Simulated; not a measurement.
# In5IrTm, r2SCAN: a self-consistent calculation at fixed positions

Program: an electronic-structure code (development build), plane waves with its own PAW datasets. The cell is a known structure type with other elements put in, then strained and with its atoms displaced. It was generated, and needn't be a real material.

## Input

Lengths are in Å, energies in eV and positions fractional. Keys for the starting density, mixing and convergence are left out.

```yaml
crystal:
  lattice:
    - [4.526339, -0.02314, 0.049436]
    - [-0.02314, 4.567021, -9.3e-05]
    - [0.079212, -0.00015, 7.290038]
  atoms:
    - { symbol: In, position: [0.517344, 0.533096, 0.985699] }
    - { symbol: Ir, position: [0.018708, 0.038073, 0.501294] }
    - { symbol: In, position: [0.54009, 0.983715, 0.322619] }
    - { symbol: In, position: [0.963239, 0.532107, 0.298328] }
    - { symbol: In, position: [0.479859, 0.019768, 0.714246] }
    - { symbol: In, position: [0.037206, 0.484054, 0.702408] }
    - { symbol: Tm, position: [0.999517, 0.960773, 0.997113] }
kpoints:
  mp_grid: { grid: [4, 4, 3], shift: [0.5, 0.5, 0.5] }
magnetization:
  spin_polarized: false
scf:
  occupations: { method: cold, width: 0.0905 }
  lower_state_search: standard
hamiltonian:
  pseudopotentials: { kind: paw }
  xc: r2scan
basis:
  ecutwfc: 500
```

## Result

- Free energy: -52931.7391 eV per cell, -7561.6770 eV per atom (its zero depends on the PAW datasets)
- Energy extrapolated to zero smearing: -52931.7442 eV per cell
- Valence electrons: 105
- k-points at the start of the run: 24
- Spin: not polarised

Electrons near each atom are the smooth valence density's integral over a sphere (radii in Å: In 1.40, Ir 1.40, Tm 1.40). The spheres may overlap, only waves up to 11 Å⁻¹ are summed, and the values aren't ionic charges.

| Atom | Electrons |
|---|---|
| In 1 | 11.58 |
| Ir 2 | 16.24 |
| In 3 | 11.67 |
| In 4 | 11.61 |
| In 5 | 11.67 |
| In 6 | 11.68 |
| Tm 7 | 20.99 |

Long-wave Fourier components of the smooth valence density, as its integral over the cell times exp(-iG·r), in electrons:

| h k l | d, Å | Re | Im |
|---|---|---|---|
| 0 0 1 | 7.289 | 2.73 | 2.47 |
| 0 1 0 | 4.567 | 21.9 | 4.33 |
| 1 0 0 | 4.525 | 22.3 | 0.76 |
| 1 0 1 | 3.883 | 4.27 | 0.49 |
| 0 1 1 | 3.870 | 0.06 | 8.97 |
| 0 1 -1 | 3.870 | -8.58 | 8.66 |
| 1 0 -1 | 3.808 | -9.74 | 3.01 |
| 0 0 2 | 3.644 | 10.2 | 5.22 |
| 1 -1 0 | 3.231 | 4.26 | -1.83 |
| 1 1 0 | 3.198 | 1.49 | -0.13 |
| 1 -1 1 | 2.971 | 20.4 | -4.82 |
| 1 1 1 | 2.946 | 22.2 | 4.69 |
| 1 -1 -1 | 2.937 | 22.6 | -4.74 |
| 1 1 -1 | 2.912 | 22.0 | 3.88 |

This state isn't known to be the ground state.
